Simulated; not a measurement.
# F4Sn, r2SCAN: a self-consistent calculation at fixed positions

Program: an electronic-structure code (development build), plane waves with its own PAW datasets. The cell is a known structure type with other elements put in, at an estimated volume, with no exact symmetry. It was generated, and needn't be a real material.

## Input

Lengths are in Å, energies in eV and positions fractional. Keys for the starting density, mixing and convergence are left out.

```yaml
crystal:
  lattice:
    - [-2.932651, 2.86252266, 2.94861626]
    - [2.85694167, -2.85872453, 2.86910979]
    - [2.96490729, 2.89098182, -2.94481813]
  atoms:
    - { symbol: F, position: [0.339789, 0.331685, 0.353276] }
    - { symbol: F, position: [0.645135, 0.007701, 0.984644] }
    - { symbol: F, position: [0.97745, 0.992864, 0.630885] }
    - { symbol: F, position: [0.009968, 0.644907, 0.996098] }
    - { symbol: Sn, position: [0.995353, 0.996549, 0.985206] }
kpoints:
  mp_grid: { grid: [5, 5, 5], shift: [0.5, 0.5, 0.5] }
magnetization:
  spin_polarized: false
scf:
  occupations: { method: cold, width: 0.0157 }
  lower_state_search: "off"
hamiltonian:
  pseudopotentials: { kind: paw }
  xc: r2scan
basis:
  ecutwfc: 500
```

## Result

- Free energy: -9277.0149 eV per cell, -1855.4030 eV per atom (its zero depends on the PAW datasets)
- Energy extrapolated to zero smearing: -9277.0149 eV per cell
- Valence electrons: 42
- k-points at the start of the run: 63
- Spin: not polarised

Electrons near each atom are the smooth valence density's integral over a sphere (radii in Å: F 0.96, Sn 1.40). The spheres may overlap, only waves up to 11 Å⁻¹ are summed, and the values aren't ionic charges.

| Atom | Electrons |
|---|---|
| F 1 | 6.84 |
| F 2 | 6.82 |
| F 3 | 6.83 |
| F 4 | 6.82 |
| Sn 5 | 14.08 |

Long-wave Fourier components of the smooth valence density, as its integral over the cell times exp(-iG·r), in electrons:

| h k l | d, Å | Re | Im |
|---|---|---|---|
| 1 0 -1 | 4.169 | 15.4 | -0.47 |
| 0 0 1 | 4.115 | 14.1 | 1.25 |
| 1 0 0 | 4.093 | 14.9 | 0.44 |
| 0 1 -1 | 4.087 | 14.3 | -0.47 |
| 1 -1 0 | 4.069 | 13.9 | 0.42 |
| 0 1 0 | 4.062 | 15.2 | -0.32 |
| 1 -1 -1 | 2.910 | -5.25 | -0.03 |
| 1 1 -1 | 2.908 | -2.80 | -0.57 |
| 1 -1 1 | 2.877 | -7.06 | -0.15 |
| 1 0 -2 | 2.401 | 4.97 | 11.0 |
| 1 1 -2 | 2.394 | 5.61 | 13.2 |
| 2 0 -1 | 2.388 | 5.38 | -13.9 |
| 2 -1 -1 | 2.384 | 4.19 | -12.2 |
| 0 1 -2 | 2.375 | 4.48 | 9.83 |

This state isn't known to be the ground state.
